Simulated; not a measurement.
# Os3In, a composed functional: a self-consistent calculation at fixed positions

Program: an electronic-structure code (development build), plane waves with its own PAW datasets. The cell is a known structure type with other elements put in, then strained and with its atoms displaced. It was generated, and needn't be a real material.

## Input

Lengths are in Å, energies in eV and positions fractional. Keys for the starting density, mixing and convergence are left out.

```yaml
crystal:
  lattice:
    - [0.003553, 3.067784, 3.15315]
    - [3.068846, 0.080789, 3.075914]
    - [3.011126, 2.932828, 0.13851]
  atoms:
    - { symbol: Os, position: [0.489074, 0.53088, 0.467027] }
    - { symbol: Os, position: [0.236057, 0.240849, 0.285552] }
    - { symbol: Os, position: [0.757072, 0.764157, 0.754785] }
    - { symbol: In, position: [0.021421, 0.975342, 0.994145] }
kpoints:
  mp_grid: { grid: [3, 3, 3], shift: [0, 0, 0] }
magnetization:
  spin_polarized: false
scf:
  occupations: { method: fermi_dirac, width: 0.1058 }
hamiltonian:
  pseudopotentials: { kind: paw }
  xc:
    exchange: pbe
    correlation: pbe
    exx: { coeff: 0.278, omega: 0.32 }
basis:
  ecutwfc: 420
```

## Result

The hybrid ran on the mesh above. Its free energy and density were then corrected to a 5×5×5 mesh, by adding the change that a PBE run showed between the two meshes.

- Free energy: -39755.5083 eV per cell, -9938.8771 eV per atom (its zero depends on the PAW datasets)
- Valence electrons: 61
- k-points at the start of the run: 14
- Spin: not polarised

Electrons near each atom are the smooth valence density's integral over a sphere (radii in Å: Os 1.40, In 1.40). The spheres may overlap, only waves up to 11 Å⁻¹ are summed, and the values aren't ionic charges.

| Atom | Electrons |
|---|---|
| Os 1 | 15.43 |
| Os 2 | 15.41 |
| Os 3 | 15.38 |
| In 4 | 12.44 |

Long-wave Fourier components of the smooth valence density, as its integral over the cell times exp(-iG·r), in electrons:

| h k l | d, Å | Re | Im |
|---|---|---|---|
| 1 1 1 | 3.564 | -2.80 | -0.24 |
| 1 0 0 | 3.560 | -0.56 | -1.88 |
| 0 1 0 | 3.438 | -0.23 | 3.25 |
| 0 0 1 | 3.351 | -3.54 | -1.53 |
| 1 1 0 | 3.039 | -1.48 | -1.12 |
| 0 1 1 | 3.037 | -1.52 | 4.25 |
| 1 0 1 | 2.954 | -1.78 | 3.64 |
| 2 1 1 | 2.199 | 23.2 | -0.69 |
| 1 2 1 | 2.171 | 22.7 | -1.14 |
| 1 -1 0 | 2.138 | 21.9 | 0.42 |
| 1 0 -1 | 2.126 | 21.8 | -0.02 |
| 1 1 2 | 2.098 | 21.0 | -0.66 |
| 0 1 -1 | 2.046 | 20.0 | -0.33 |
| 2 2 1 | 1.873 | 1.45 | 0.34 |

This state isn't known to be the ground state.
